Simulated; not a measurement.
# Bi4Ag2S8Nb2, a composed functional: a self-consistent calculation at fixed positions

Program: an electronic-structure code (development build), plane waves with its own PAW datasets. The cell is a known structure type with other elements put in, at an estimated volume. It was generated, and needn't be a real material.

## Input

Lengths are in Å, energies in eV and positions fractional. Keys for the starting density, mixing and convergence are left out.

```yaml
crystal:
  lattice:
    - [-5.736828, 0.0, 0.0]
    - [2.868414, 0.0, 10.985157]
    - [2.868414, 6.403844, 0.0]
  atoms:
    - { symbol: Bi, position: [0.55557, 0.11114, 0.75] }
    - { symbol: Bi, position: [0.19443, 0.38886, 0.75] }
    - { symbol: Bi, position: [0.44443, 0.88886, 0.25] }
    - { symbol: Bi, position: [0.80557, 0.61114, 0.25] }
    - { symbol: Ag, position: [0.875, 0.75, 0.75] }
    - { symbol: Ag, position: [0.125, 0.25, 0.25] }
    - { symbol: S, position: [0.24972, 0.13322, 0.04302] }
    - { symbol: S, position: [0.8835, 0.13322, 0.45698] }
    - { symbol: S, position: [0.57348, 0.36678, 0.45698] }
    - { symbol: S, position: [0.7933, 0.36678, 0.04302] }
    - { symbol: S, position: [0.75028, 0.86678, 0.95698] }
    - { symbol: S, position: [0.1165, 0.86678, 0.54302] }
    - { symbol: S, position: [0.42652, 0.63322, 0.54302] }
    - { symbol: S, position: [0.2067, 0.63322, 0.95698] }
    - { symbol: Nb, position: [0.375, 0.75, 0.75] }
    - { symbol: Nb, position: [0.625, 0.25, 0.25] }
kpoints:
  mp_grid: { grid: [4, 2, 3], shift: [0.0, 0.0, 0.5] }
magnetization:
  spin_polarized: false
scf:
  occupations: { method: fermi_dirac }
  lower_state_search: "off"
hamiltonian:
  pseudopotentials: { kind: paw }
  xc: { exchange: { rpw86: 0.22, pbe: 0.78 }, correlation: lda }
basis:
  ecutwfc: 420
```

## Result

- Free energy: -81952.6986 eV per cell, -5122.0437 eV per atom (its zero depends on the PAW datasets)
- Energy extrapolated to zero smearing: -81952.5260 eV per cell
- Valence electrons: 172
- k-points at the start of the run: 14
- Spin: not polarised

Electrons near each atom are the smooth valence density's integral over a sphere (radii in Å: Bi 1.40, Ag 1.40, S 1.32, Nb 1.40). The spheres may overlap, only waves up to 11 Å⁻¹ are summed, and the values aren't ionic charges.

| Atom | Electrons |
|---|---|
| Bi 1 | 12.62 |
| Bi 2 | 12.62 |
| Bi 3 | 12.62 |
| Bi 4 | 12.62 |
| Ag 5 | 18.27 |
| Ag 6 | 18.27 |
| S 7 | 5.48 |
| S 8 | 5.48 |
| S 9 | 5.48 |
| S 10 | 5.48 |
| S 11 | 5.48 |
| S 12 | 5.48 |
| S 13 | 5.48 |
| S 14 | 5.48 |
| Nb 15 | 12.06 |
| Nb 16 | 12.06 |

Long-wave Fourier components of the smooth valence density, as its integral over the cell times exp(-iG·r), in electrons:

| h k l | d, Å | Re | Im |
|---|---|---|---|
| 0 1 1 | 5.532 | -30.7 | 0.00 |
| 0 1 -1 | 5.532 | 30.7 | 0.00 |
| 0 2 0 | 5.493 | -49.5 | 0.00 |
| 1 0 0 | 5.093 | -3.97 | 0.00 |
| 1 0 -1 | 5.093 | -3.97 | 0.00 |
| 1 -1 0 | 5.093 | -3.97 | 0.00 |
| 1 -1 -1 | 5.093 | 3.97 | 0.00 |
| 1 1 0 | 4.259 | -23.4 | 0.00 |
| 1 1 -1 | 4.259 | 23.4 | 0.00 |
| 1 -2 0 | 4.259 | -23.4 | 0.00 |
| 1 -2 -1 | 4.259 | -23.4 | 0.00 |
| 1 0 1 | 3.384 | 6.56 | 0.00 |
| 1 0 -2 | 3.384 | 6.56 | 0.00 |
| 1 -1 1 | 3.384 | -6.55 | 0.00 |

This state isn't known to be the ground state.
